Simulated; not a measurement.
# Sm2Se6Yb2S, a composed functional: a self-consistent calculation at fixed positions

Program: an electronic-structure code (development build), plane waves with its own PAW datasets. The cell is a crystal's, with a point defect. It was generated, and needn't be a real material.

## Input

Lengths are in Å, energies in eV and positions fractional. Keys for the starting density, mixing and convergence are left out.

```yaml
crystal:
  lattice:
    - [4.000551, -0.124935, 0.061458]
    - [2.205046, -6.96055, 0.11943]
    - [-0.152332, 0.134139, -10.025949]
  atoms:
    - { symbol: Sm, position: [0.76223, 0.490629, 0.754188] }
    - { symbol: Sm, position: [0.243497, 0.502792, 0.247419] }
    - { symbol: Se, position: [0.355394, 0.290663, 0.934185] }
    - { symbol: Se, position: [0.64943, 0.705025, 0.440693] }
    - { symbol: Se, position: [0.643228, 0.715012, 0.071206] }
    - { symbol: Se, position: [0.327901, 0.297038, 0.572787] }
    - { symbol: Se, position: [0.094774, 0.818017, 0.751871] }
    - { symbol: Se, position: [0.935638, 0.176433, 0.259348] }
    - { symbol: Yb, position: [0.997269, 0.997344, 0.0019] }
    - { symbol: Yb, position: [0.002163, 0.999366, 0.507069] }
    - { symbol: S, position: [0.565558, 0.91103, 0.245382] }
kpoints:
  mp_grid: { grid: [5, 3, 2], shift: [0.0, 0.0, 0.0] }
magnetization:
  spin_polarized: false
scf:
  occupations: { method: fermi_dirac }
  lower_state_search: "off"
hamiltonian:
  pseudopotentials: { kind: paw }
  xc: { exchange: slater, correlation: vwn5 }
basis:
  ecutwfc: 420
```

## Result

- Free energy: -76399.0984 eV per cell, -6945.3726 eV per atom (its zero depends on the PAW datasets)
- Energy extrapolated to zero smearing: -76398.1615 eV per cell
- Valence electrons: 182
- k-points at the start of the run: 16
- Spin: not polarised

Electrons near each atom are the smooth valence density's integral over a sphere (radii in Å: Sm 1.40, Se 1.40, Yb 1.40, S 1.32). The spheres may overlap, only waves up to 11 Å⁻¹ are summed, and the values aren't ionic charges.

| Atom | Electrons |
|---|---|
| Sm 1 | 13.63 |
| Sm 2 | 13.64 |
| Se 3 | 15.03 |
| Se 4 | 15.04 |
| Se 5 | 15.22 |
| Se 6 | 15.03 |
| Se 7 | 15.09 |
| Se 8 | 15.11 |
| Yb 9 | 22.08 |
| Yb 10 | 22.04 |
| S 11 | 5.37 |

Long-wave Fourier components of the smooth valence density, as its integral over the cell times exp(-iG·r), in electrons:

| h k l | d, Å | Re | Im |
|---|---|---|---|
| 0 0 1 | 10.020 | -0.11 | -3.95 |
| 0 1 0 | 6.887 | 17.8 | 2.80 |
| 0 1 -1 | 5.742 | 0.39 | 4.72 |
| 0 1 1 | 5.611 | 0.85 | -3.53 |
| 0 0 2 | 5.010 | 20.6 | -2.52 |
| 0 1 -2 | 4.100 | 34.9 | 0.83 |
| 0 1 2 | 4.004 | 38.6 | -1.95 |
| 1 1 0 | 3.899 | 21.7 | -2.27 |
| 1 0 0 | 3.775 | 28.3 | -1.91 |
| 1 1 -1 | 3.678 | 10.2 | -1.40 |
| 1 1 1 | 3.591 | -9.27 | 6.99 |
| 1 0 -1 | 3.558 | -11.5 | -2.46 |
| 1 0 1 | 3.509 | 6.71 | 3.59 |
| 0 2 0 | 3.443 | 0.28 | 4.99 |

This state isn't known to be the ground state.
